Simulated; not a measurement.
# N2Zr2Br2, PBE: a self-consistent calculation at fixed positions

Program: an electronic-structure code (development build), plane waves with its own PAW datasets. The cell is a known structure type with other elements put in, at an estimated volume. It was generated, and needn't be a real material.

## Input

Lengths are in Å, energies in eV and positions fractional. Keys for the starting density, mixing and convergence are left out.

```yaml
crystal:
  lattice:
    - [3.831592, 0.0, 0.0]
    - [0.0, 3.831592, 0.0]
    - [0.0, 0.0, 7.723418]
  atoms:
    - { symbol: "N", position: [0.0, 0.0, 0.0] }
    - { symbol: "N", position: [0.5, 0.5, 0.0] }
    - { symbol: Zr, position: [0.0, 0.5, 0.144] }
    - { symbol: Zr, position: [0.5, 0.0, 0.856] }
    - { symbol: Br, position: [0.0, 0.5, 0.65] }
    - { symbol: Br, position: [0.5, 0.0, 0.35] }
kpoints:
  mp_grid: { grid: [5, 5, 3], shift: [0.0, 0.0, 0.5] }
magnetization:
  spin_polarized: false
scf:
  occupations: { method: gaussian, width: 0.0989 }
  lower_state_search: "off"
hamiltonian:
  pseudopotentials: { kind: paw }
  xc: pbe
basis:
  ecutwfc: 420
```

## Result

- Free energy: -14710.3490 eV per cell, -2451.7248 eV per atom (its zero depends on the PAW datasets)
- Energy extrapolated to zero smearing: -14710.3490 eV per cell
- Valence electrons: 48
- k-points at the start of the run: 12
- Spin: not polarised

Electrons near each atom are the smooth valence density's integral over a sphere (radii in Å: N 1.02, Zr 1.40, Br 1.40). The spheres may overlap, only waves up to 11 Å⁻¹ are summed, and the values aren't ionic charges.

| Atom | Electrons |
|---|---|
| N 1 | 4.93 |
| N 2 | 4.93 |
| Zr 3 | 10.01 |
| Zr 4 | 10.01 |
| Br 5 | 6.09 |
| Br 6 | 6.09 |

Long-wave Fourier components of the smooth valence density, as the integral over the cell of the density times exp(-iG·r), in electrons:

| h k l | d, Å | Re | Im |
|---|---|---|---|
| 0 0 1 | 7.723 | 15.4 | 0.00 |
| 0 0 2 | 3.862 | 2.44 | 0.00 |
| 0 1 1 | 3.432 | 0.00 | 4.64 |
| 0 1 -1 | 3.432 | 0.00 | -4.64 |
| 1 0 1 | 3.432 | 0.00 | -4.64 |
| 1 0 -1 | 3.432 | 0.00 | 4.64 |
| 0 1 2 | 2.720 | 0.00 | 14.7 |
| 0 1 -2 | 2.720 | 0.00 | -14.7 |
| 1 0 2 | 2.720 | 0.00 | -14.7 |
| 1 0 -2 | 2.720 | 0.00 | 14.7 |
| 1 1 0 | 2.709 | -8.46 | 0.00 |
| 1 -1 0 | 2.709 | -8.46 | 0.00 |
| 0 0 3 | 2.575 | 0.90 | 0.00 |
| 1 1 1 | 2.557 | 2.43 | 0.00 |

This state isn't known to be the ground state.
